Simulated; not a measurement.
# AlCs2Cl6Na, HSE06: a self-consistent calculation at fixed positions

Program: an electronic-structure code (development build), plane waves with its own PAW datasets. The cell is a known structure type with other elements put in, then strained and with its atoms displaced. It was generated, and needn't be a real material.

## Input

Lengths are in Å, energies in eV and positions fractional. Keys for the starting density, mixing and convergence are left out.

```yaml
crystal:
  lattice:
    - [-0.038005, 5.418562, 5.295861]
    - [5.360479, -0.001035, 5.258891]
    - [5.266325, 5.287438, 0.093119]
  atoms:
    - { symbol: Al, position: [0.483143, 0.496679, 0.492559] }
    - { symbol: Cs, position: [0.260003, 0.260316, 0.21982] }
    - { symbol: Cs, position: [0.753677, 0.7543, 0.746978] }
    - { symbol: Cl, position: [0.763327, 0.253225, 0.256266] }
    - { symbol: Cl, position: [0.279989, 0.725264, 0.226996] }
    - { symbol: Cl, position: [0.303836, 0.740811, 0.725412] }
    - { symbol: Cl, position: [0.715358, 0.225975, 0.754797] }
    - { symbol: Cl, position: [0.269751, 0.260967, 0.718646] }
    - { symbol: Cl, position: [0.757647, 0.731157, 0.280487] }
    - { symbol: Na, position: [0.043239, 0.97623, 0.000489] }
kpoints:
  mp_grid: { grid: [2, 2, 2], shift: [0, 0, 0] }
magnetization:
  spin_polarized: false
scf:
  occupations: { method: fermi_dirac }
hamiltonian:
  pseudopotentials: { kind: paw }
  xc: hse06
basis:
  ecutwfc: 420
```

## Result

The hybrid ran on the mesh above. Its free energy and density were then corrected to a 3×3×3 mesh, by adding the change that a PBE run showed between the two meshes.

- Free energy: -19874.2411 eV per cell, -1987.4241 eV per atom (its zero depends on the PAW datasets)
- Valence electrons: 72
- k-points at the start of the run: 8
- Spin: not polarised

Electrons near each atom are the smooth valence density's integral over a sphere (radii in Å: Al 1.40, Cs 1.40, Cl 1.28, Na 1.40). The spheres may overlap, only waves up to 11 Å⁻¹ are summed, and the values aren't ionic charges.

| Atom | Electrons |
|---|---|
| Al 1 | 1.62 |
| Cs 2 | 6.68 |
| Cs 3 | 6.69 |
| Cl 4 | 6.21 |
| Cl 5 | 6.24 |
| Cl 6 | 6.22 |
| Cl 7 | 6.21 |
| Cl 8 | 6.25 |
| Cl 9 | 6.20 |
| Na 10 | 8.30 |

Long-wave Fourier components of the smooth valence density, as its integral over the cell times exp(-iG·r), in electrons:

| h k l | d, Å | Re | Im |
|---|---|---|---|
| 1 0 0 | 6.203 | 1.31 | -1.82 |
| 1 1 1 | 6.147 | 4.94 | -1.50 |
| 0 1 0 | 6.146 | 4.31 | 1.11 |
| 0 0 1 | 6.003 | 4.97 | -0.01 |
| 1 0 1 | 5.351 | 8.10 | -6.20 |
| 0 1 1 | 5.331 | 8.32 | 2.37 |
| 1 1 0 | 5.229 | 8.06 | 0.73 |
| 1 -1 0 | 3.825 | 7.35 | -0.56 |
| 2 1 1 | 3.787 | 6.97 | -6.65 |
| 1 2 1 | 3.754 | 6.63 | 4.83 |
| 1 1 2 | 3.730 | 7.15 | -2.10 |
| 1 0 -1 | 3.713 | 7.28 | -0.29 |
| 0 1 -1 | 3.695 | 7.39 | -1.54 |
| 2 0 1 | 3.260 | 7.34 | -3.18 |

This state isn't known to be the ground state.
